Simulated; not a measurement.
# OH2, PBEsol: a self-consistent calculation at fixed positions

Program: an electronic-structure code (development build), plane waves with its own PAW datasets. The system is an isolated atom, molecule or cluster in a periodic box.

## Input

Lengths are in Å, energies in eV and positions fractional. Keys for the starting density, mixing and convergence are left out.

```yaml
crystal:
  lattice:
    - [9.1798, 0.0, 0.0]
    - [0.0, 10.115305, 0.0]
    - [0.0, 0.0, 9.356367]
  atoms:
    - { symbol: O, position: [0.497452396, 0.508843728, 0.462342502] }
    - { symbol: H, position: [0.471235329, 0.572346438, 0.537657498] }
    - { symbol: H, position: [0.528764671, 0.427653562, 0.516060065] }
kpoints:
  mp_grid: { grid: [1, 1, 1], shift: [0.0, 0.0, 0.0] }
magnetization:
  spin_polarized: false
scf:
  occupations: { method: fermi_dirac }
  lower_state_search: "off"
hamiltonian:
  pseudopotentials: { kind: paw }
  xc: pbesol
basis:
  ecutwfc: 420
```

## Result

- Free energy: -592.1087 eV per cell, -197.3696 eV per atom (its zero depends on the PAW datasets)
- Energy extrapolated to zero smearing: -592.1087 eV per cell
- Valence electrons: 8
- k-points at the start of the run: 1
- Spin: not polarised

Electrons near each atom are the smooth valence density's integral over a sphere (radii in Å: O 0.95, H 0.66). The spheres may overlap, only waves up to 11 Å⁻¹ are summed, and the values aren't ionic charges.

| Atom | Electrons |
|---|---|
| O 1 | 5.90 |
| H 2 | 1.01 |
| H 3 | 0.96 |

Long-wave Fourier components of the smooth valence density, as its integral over the cell times exp(-iG·r), in electrons:

| h k l | d, Å | Re | Im |
|---|---|---|---|
| 0 1 0 | 10.115 | -7.60 | 0.35 |
| 0 0 1 | 9.356 | -7.47 | -1.27 |
| 1 0 0 | 9.180 | -7.61 | -0.10 |
| 0 1 1 | 6.869 | 7.16 | 0.92 |
| 0 1 -1 | 6.869 | 7.05 | -1.57 |
| 1 1 0 | 6.798 | 7.31 | -0.24 |
| 1 -1 0 | 6.798 | 7.17 | 0.44 |
| 1 0 1 | 6.553 | 7.11 | 1.31 |
| 1 0 -1 | 6.553 | 7.14 | -1.12 |
| 1 1 1 | 5.500 | -6.88 | -0.95 |
| 1 1 -1 | 5.500 | -6.81 | 1.39 |
| 1 -1 1 | 5.500 | -6.65 | -1.61 |
| 1 -1 -1 | 5.500 | -6.77 | 0.80 |
| 0 2 0 | 5.058 | 6.55 | -0.64 |

This state isn't known to be the ground state.
